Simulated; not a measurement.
# Li4C2O6, PBE: a self-consistent calculation at fixed positions

Program: an electronic-structure code (development build), plane waves with its own PAW datasets. The cell is strained, with displaced atoms. It was generated, and needn't be a real material.

## Input

Lengths are in Å, energies in eV and positions fractional. Keys for the starting density, mixing and convergence are left out.

```yaml
crystal:
  lattice:
    - [4.233975, 2.523778, 0.007463]
    - [4.257035, -2.562506, -0.004207]
    - [2.624716, -0.025178, -5.701367]
  atoms:
    - { symbol: Li, position: [0.627552, 0.759799, 0.179379] }
    - { symbol: Li, position: [0.226211, 0.393009, 0.322269] }
    - { symbol: Li, position: [0.369256, 0.242276, 0.823878] }
    - { symbol: Li, position: [0.762043, 0.643458, 0.658668] }
    - { symbol: C, position: [0.090101, 0.935327, 0.74367] }
    - { symbol: C, position: [0.932281, 0.071733, 0.240056] }
    - { symbol: O, position: [0.311234, 0.678421, 0.756914] }
    - { symbol: O, position: [0.668125, 0.33312, 0.245834] }
    - { symbol: O, position: [0.086859, 0.215856, 0.685809] }
    - { symbol: O, position: [0.791496, 0.904412, 0.812574] }
    - { symbol: O, position: [0.894391, 0.793643, 0.311783] }
    - { symbol: O, position: [0.203867, 0.107009, 0.177789] }
kpoints:
  mp_grid: { grid: [4, 4, 3], shift: [0.0, 0.5, 0.0] }
magnetization:
  spin_polarized: false
scf:
  occupations: { method: fermi_dirac }
  lower_state_search: "off"
hamiltonian:
  pseudopotentials: { kind: paw }
  xc: pbe
basis:
  ecutwfc: 420
```

## Result

- Free energy: -4732.5007 eV per cell, -394.3751 eV per atom (its zero depends on the PAW datasets)
- Energy extrapolated to zero smearing: -4732.5007 eV per cell
- Valence electrons: 56
- k-points at the start of the run: 24
- Spin: not polarised

Electrons near each atom are the smooth valence density's integral over a sphere (radii in Å: Li 1.40, C 1.06, O 0.95). The spheres may overlap, only waves up to 11 Å⁻¹ are summed, and the values aren't ionic charges.

| Atom | Electrons |
|---|---|
| Li 1 | 3.58 |
| Li 2 | 3.52 |
| Li 3 | 3.50 |
| Li 4 | 3.48 |
| C 5 | 5.67 |
| C 6 | 5.29 |
| O 7 | 6.05 |
| O 8 | 5.89 |
| O 9 | 5.95 |
| O 10 | 5.80 |
| O 11 | 5.88 |
| O 12 | 5.90 |

Long-wave Fourier components of the smooth valence density, as its integral over the cell times exp(-iG·r), in electrons:

| h k l | d, Å | Re | Im |
|---|---|---|---|
| 0 0 1 | 5.702 | 0.53 | -0.02 |
| 0 1 0 | 4.259 | 8.14 | 0.05 |
| 1 0 0 | 4.234 | 9.07 | 0.05 |
| 1 1 1 | 4.083 | 0.38 | 0.20 |
| 0 1 1 | 3.876 | -2.48 | 0.26 |
| 1 1 0 | 3.857 | 1.31 | 0.13 |
| 1 0 1 | 3.839 | 3.32 | -0.07 |
| 0 1 -1 | 3.083 | 8.82 | -1.20 |
| 1 0 -1 | 3.083 | -9.36 | -1.05 |
| 1 1 2 | 2.958 | -21.4 | -0.50 |
| 0 0 2 | 2.851 | -28.5 | -0.85 |
| 1 1 -1 | 2.712 | 0.55 | -0.33 |
| 0 1 2 | 2.677 | -8.94 | -0.61 |
| 1 0 2 | 2.659 | -8.10 | -0.63 |

This state isn't known to be the ground state.
